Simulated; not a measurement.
# Mo4S8Cr, PBE: a self-consistent calculation at fixed positions

Program: an electronic-structure code (development build), plane waves with its own PAW datasets. The cell is a crystal's, with a point defect. It was generated, and needn't be a real material.

## Input

Lengths are in Å, energies in eV and positions fractional. Keys for the starting density, mixing and convergence are left out.

```yaml
crystal:
  lattice:
    - [4.803049, 2.763314, -0.040664]
    - [-1.624707, 2.804347, -0.003396]
    - [3.141387, -0.077625, 12.568552]
  atoms:
    - { symbol: Mo, position: [0.035597, 0.521897, 0.260781] }
    - { symbol: Mo, position: [0.557875, 0.133425, 0.259776] }
    - { symbol: Mo, position: [0.445896, 0.932036, 0.74491] }
    - { symbol: Mo, position: [0.94718, 0.407355, 0.768987] }
    - { symbol: S, position: [0.310908, 0.27759, 0.64456] }
    - { symbol: S, position: [0.884839, 0.835749, 0.633829] }
    - { symbol: S, position: [0.241101, 0.981956, 0.121866] }
    - { symbol: S, position: [0.759909, 0.623504, 0.129028] }
    - { symbol: S, position: [0.255583, 0.541821, 0.873735] }
    - { symbol: S, position: [0.740161, 0.057816, 0.872377] }
    - { symbol: S, position: [0.124209, 0.259608, 0.378101] }
    - { symbol: S, position: [0.695655, 0.665036, 0.35266] }
    - { symbol: Cr, position: [0.243906, 0.77267, 0.490421] }
kpoints:
  mp_grid: { grid: [4, 6, 2], shift: [0.5, 0.5, 0.5] }
magnetization:
  spin_polarized: false
scf:
  occupations: { method: fermi_dirac }
  lower_state_search: "off"
hamiltonian:
  pseudopotentials: { kind: paw }
  xc: pbe
total_charge: 1
basis:
  ecutwfc: 420
```

## Result

- Free energy: -30430.4175 eV per cell, -2340.8013 eV per atom (its zero depends on the PAW datasets)
- Energy extrapolated to zero smearing: -30430.2557 eV per cell
- Valence electrons: 117
- k-points at the start of the run: 24
- Spin: not polarised

Electrons near each atom are the smooth valence density's integral over a sphere (radii in Å: Mo 1.40, S 1.32, Cr 1.40). The spheres may overlap, only waves up to 11 Å⁻¹ are summed, and the values aren't ionic charges.

| Atom | Electrons |
|---|---|
| Mo 1 | 13.51 |
| Mo 2 | 12.97 |
| Mo 3 | 13.05 |
| Mo 4 | 13.23 |
| S 5 | 5.92 |
| S 6 | 5.44 |
| S 7 | 5.19 |
| S 8 | 5.32 |
| S 9 | 5.44 |
| S 10 | 5.72 |
| S 11 | 6.06 |
| S 12 | 6.16 |
| Cr 13 | 13.26 |

Long-wave Fourier components of the smooth valence density, as its integral over the cell times exp(-iG·r), in electrons:

| h k l | d, Å | Re | Im |
|---|---|---|---|
| 0 0 1 | 12.586 | -12.9 | -0.56 |
| 0 0 2 | 6.293 | -38.0 | 6.61 |
| 1 0 0 | 5.428 | 4.57 | -10.7 |
| 1 0 1 | 5.395 | 1.79 | 11.6 |
| 1 0 -1 | 4.655 | -4.57 | 13.0 |
| 1 0 2 | 4.593 | -0.88 | -11.3 |
| 0 0 3 | 4.195 | -7.88 | -2.28 |
| 1 0 -2 | 3.753 | 2.03 | -14.6 |
| 1 0 3 | 3.699 | -7.09 | 9.00 |
| 0 1 -1 | 3.215 | -0.31 | -12.7 |
| 0 1 0 | 3.214 | -0.69 | 4.76 |
| 0 0 4 | 3.147 | 18.8 | -4.09 |
| 1 0 -3 | 3.037 | 1.44 | 8.31 |
| 0 1 -2 | 3.026 | 0.36 | 20.0 |

This state isn't known to be the ground state.
